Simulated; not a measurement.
# Si2Pt2Rb, r2SCAN: a self-consistent calculation at fixed positions

Program: an electronic-structure code (development build), plane waves with its own PAW datasets. The cell is a known structure type with other elements put in, at an estimated volume. It was generated, and needn't be a real material.

## Input

Lengths are in Å, energies in eV and positions fractional. Keys for the starting density, mixing and convergence are left out.

```yaml
crystal:
  lattice:
    - [0.0, 4.403828, 0.0]
    - [4.403828, 0.0, 0.0]
    - [2.201914, 2.201914, -5.175761]
  atoms:
    - { symbol: Si, position: [0.375, 0.375, 0.25] }
    - { symbol: Si, position: [0.625, 0.625, 0.75] }
    - { symbol: Pt, position: [0.75, 0.25, 0.5] }
    - { symbol: Pt, position: [0.25, 0.75, 0.5] }
    - { symbol: Rb, position: [0.0, 0.0, 0.0] }
kpoints:
  mp_grid: { grid: [5, 5, 4], shift: [0.5, 0.5, 0.0] }
magnetization:
  spin_polarized: false
scf:
  occupations: { method: fermi_dirac }
  lower_state_search: "off"
hamiltonian:
  pseudopotentials: { kind: paw }
  xc: r2scan
basis:
  ecutwfc: 500
```

## Result

- Free energy: -29631.4901 eV per cell, -5926.2980 eV per atom (its zero depends on the PAW datasets)
- Energy extrapolated to zero smearing: -29631.4545 eV per cell
- Valence electrons: 53
- k-points at the start of the run: 33
- Spin: not polarised

Electrons near each atom are the smooth valence density's integral over a sphere (radii in Å: Si 1.40, Pt 1.40, Rb 1.40). The spheres may overlap, only waves up to 11 Å⁻¹ are summed, and the values aren't ionic charges.

| Atom | Electrons |
|---|---|
| Si 1 | 3.37 |
| Si 2 | 3.37 |
| Pt 3 | 17.01 |
| Pt 4 | 17.01 |
| Rb 5 | 7.58 |

Long-wave Fourier components of the smooth valence density, as its integral over the cell times exp(-iG·r), in electrons:

| h k l | d, Å | Re | Im |
|---|---|---|---|
| 0 0 1 | 5.176 | -23.4 | 0.00 |
| 0 1 0 | 4.052 | 2.94 | 0.00 |
| 0 1 1 | 4.052 | 2.94 | 0.00 |
| 1 0 0 | 4.052 | 2.94 | 0.00 |
| 1 0 1 | 4.052 | 2.94 | 0.00 |
| 1 1 1 | 3.114 | -15.9 | 0.00 |
| 1 -1 0 | 3.114 | -15.9 | 0.00 |
| 0 1 2 | 2.716 | 4.63 | 0.00 |
| 0 1 -1 | 2.716 | 4.63 | 0.00 |
| 1 0 2 | 2.716 | 4.63 | 0.00 |
| 1 0 -1 | 2.716 | 4.63 | 0.00 |
| 1 1 0 | 2.668 | 22.8 | 0.00 |
| 1 1 2 | 2.668 | 22.8 | 0.00 |
| 1 -1 1 | 2.668 | 22.8 | 0.00 |

This state isn't known to be the ground state.
